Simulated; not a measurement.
# Fe2Al4O8, PBE: a self-consistent calculation at fixed positions

Program: an electronic-structure code (development build), plane waves with its own PAW datasets. The cell is strained, with displaced atoms. It was generated, and needn't be a real material.

## Input

Lengths are in Å, energies in eV and positions fractional. Keys for the starting density, mixing and convergence are left out.

```yaml
crystal:
  lattice:
    - [0.008084, 4.026808, 4.033395]
    - [4.052889, 0.001878, 4.039601]
    - [4.051996, 4.032121, 0.002771]
  atoms:
    - { symbol: Fe, position: [0.113351, 0.124374, 0.135697] }
    - { symbol: Fe, position: [0.871636, 0.878932, 0.888928] }
    - { symbol: Al, position: [0.489806, 0.500017, 0.496297] }
    - { symbol: Al, position: [0.997742, 0.513732, 0.505478] }
    - { symbol: Al, position: [0.510216, 0.485771, 0.999032] }
    - { symbol: Al, position: [0.482383, 0.998961, 0.499719] }
    - { symbol: O, position: [0.244857, 0.273792, 0.259983] }
    - { symbol: O, position: [0.301995, 0.732668, 0.743155] }
    - { symbol: O, position: [0.256363, 0.259236, 0.715561] }
    - { symbol: O, position: [0.718774, 0.289296, 0.748395] }
    - { symbol: O, position: [0.700323, 0.267971, 0.262833] }
    - { symbol: O, position: [0.737396, 0.749585, 0.721168] }
    - { symbol: O, position: [0.267904, 0.715636, 0.258197] }
    - { symbol: O, position: [0.731885, 0.738129, 0.286368] }
kpoints:
  mp_grid: { grid: [4, 4, 4], shift: [0.0, 0.0, 0.0] }
magnetization:
  spin_polarized: false
scf:
  occupations: { method: fermi_dirac }
  lower_state_search: "off"
hamiltonian:
  pseudopotentials: { kind: paw }
  xc: pbe
basis:
  ecutwfc: 420
```

## Result

- Free energy: -15659.6336 eV per cell, -1118.5453 eV per atom (its zero depends on the PAW datasets)
- Energy extrapolated to zero smearing: -15659.4019 eV per cell
- Valence electrons: 92
- k-points at the start of the run: 36
- Spin: not polarised

Electrons near each atom are the smooth valence density's integral over a sphere (radii in Å: Fe 1.40, Al 1.40, O 0.95). The spheres may overlap, only waves up to 11 Å⁻¹ are summed, and the values aren't ionic charges.

| Atom | Electrons |
|---|---|
| Fe 1 | 16.21 |
| Fe 2 | 16.10 |
| Al 3 | 3.81 |
| Al 4 | 3.72 |
| Al 5 | 4.01 |
| Al 6 | 3.85 |
| O 7 | 5.84 |
| O 8 | 5.87 |
| O 9 | 5.85 |
| O 10 | 5.85 |
| O 11 | 5.88 |
| O 12 | 5.84 |
| O 13 | 5.86 |
| O 14 | 5.86 |

Long-wave Fourier components of the smooth valence density, as its integral over the cell times exp(-iG·r), in electrons:

| h k l | d, Å | Re | Im |
|---|---|---|---|
| 1 1 1 | 4.667 | -10.1 | 0.76 |
| 0 1 0 | 4.664 | 11.5 | -0.08 |
| 0 0 1 | 4.662 | 11.9 | -1.47 |
| 1 0 0 | 4.654 | 10.8 | 0.71 |
| 0 1 1 | 4.048 | 0.64 | -0.27 |
| 1 1 0 | 4.035 | 0.97 | -0.01 |
| 1 0 1 | 4.029 | 0.82 | -1.07 |
| 1 2 1 | 2.861 | -22.8 | 0.75 |
| 1 1 2 | 2.858 | -22.9 | 4.38 |
| 1 0 -1 | 2.855 | 22.9 | 2.89 |
| 1 -1 0 | 2.853 | 23.5 | 2.12 |
| 0 1 -1 | 2.852 | 22.7 | 0.21 |
| 2 1 1 | 2.850 | -23.2 | -0.74 |
| 1 2 2 | 2.442 | -14.6 | 1.77 |

This state isn't known to be the ground state.
